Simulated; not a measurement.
# HgSm, r2SCAN: a self-consistent calculation at fixed positions

Program: an electronic-structure code (development build), plane waves with its own PAW datasets. The cell is a known structure type with other elements put in, at an estimated volume. It was generated, and needn't be a real material.

## Input

Lengths are in Å, energies in eV and positions fractional. Keys for the starting density, mixing and convergence are left out.

```yaml
crystal:
  lattice:
    - [3.765683, 0.0, 0.0]
    - [0.0, 3.765683, 0.0]
    - [0.0, 0.0, 3.765683]
  atoms:
    - { symbol: Hg, position: [0.0, 0.0, 0.0] }
    - { symbol: Sm, position: [0.5, 0.5, 0.5] }
kpoints:
  mp_grid: { grid: [5, 5, 5], shift: [0.5, 0.5, 0.5] }
magnetization:
  spin_polarized: false
scf:
  occupations: { method: fermi_dirac }
  lower_state_search: standard
hamiltonian:
  pseudopotentials: { kind: paw }
  xc: r2scan
basis:
  ecutwfc: 500
```

## Result

- Free energy: -22082.1904 eV per cell, -11041.0952 eV per atom (its zero depends on the PAW datasets)
- Energy extrapolated to zero smearing: -22082.1135 eV per cell
- Valence electrons: 36
- k-points at the start of the run: 63 (the crystal's symmetry wasn't imposed)
- Spin: not polarised

Electrons near each atom are the smooth valence density's integral over a sphere (radii in Å: Hg 1.40, Sm 1.40). The spheres may overlap, only waves up to 11 Å⁻¹ are summed, and the values aren't ionic charges.

| Atom | Electrons |
|---|---|
| Hg 1 | 18.72 |
| Sm 2 | 13.69 |

Long-wave Fourier components of the smooth valence density, as its integral over the cell times exp(-iG·r), in electrons:

| h k l | d, Å | Re | Im |
|---|---|---|---|
| 0 0 1 | 3.766 | 4.27 | 0.00 |
| 0 1 0 | 3.766 | 4.27 | 0.00 |
| 1 0 0 | 3.766 | 4.27 | 0.00 |
| 0 1 1 | 2.663 | 18.8 | 0.00 |
| 0 1 -1 | 2.663 | 18.8 | 0.00 |
| 1 0 1 | 2.663 | 18.8 | 0.00 |
| 1 0 -1 | 2.663 | 18.8 | 0.00 |
| 1 1 0 | 2.663 | 18.9 | 0.00 |
| 1 -1 0 | 2.663 | 18.8 | 0.00 |
| 1 1 1 | 2.174 | 2.68 | 0.00 |
| 1 1 -1 | 2.174 | 2.71 | 0.00 |
| 1 -1 1 | 2.174 | 2.71 | 0.00 |
| 1 -1 -1 | 2.174 | 2.71 | 0.00 |
| 0 0 2 | 1.883 | 11.5 | 0.00 |

This state isn't known to be the ground state.
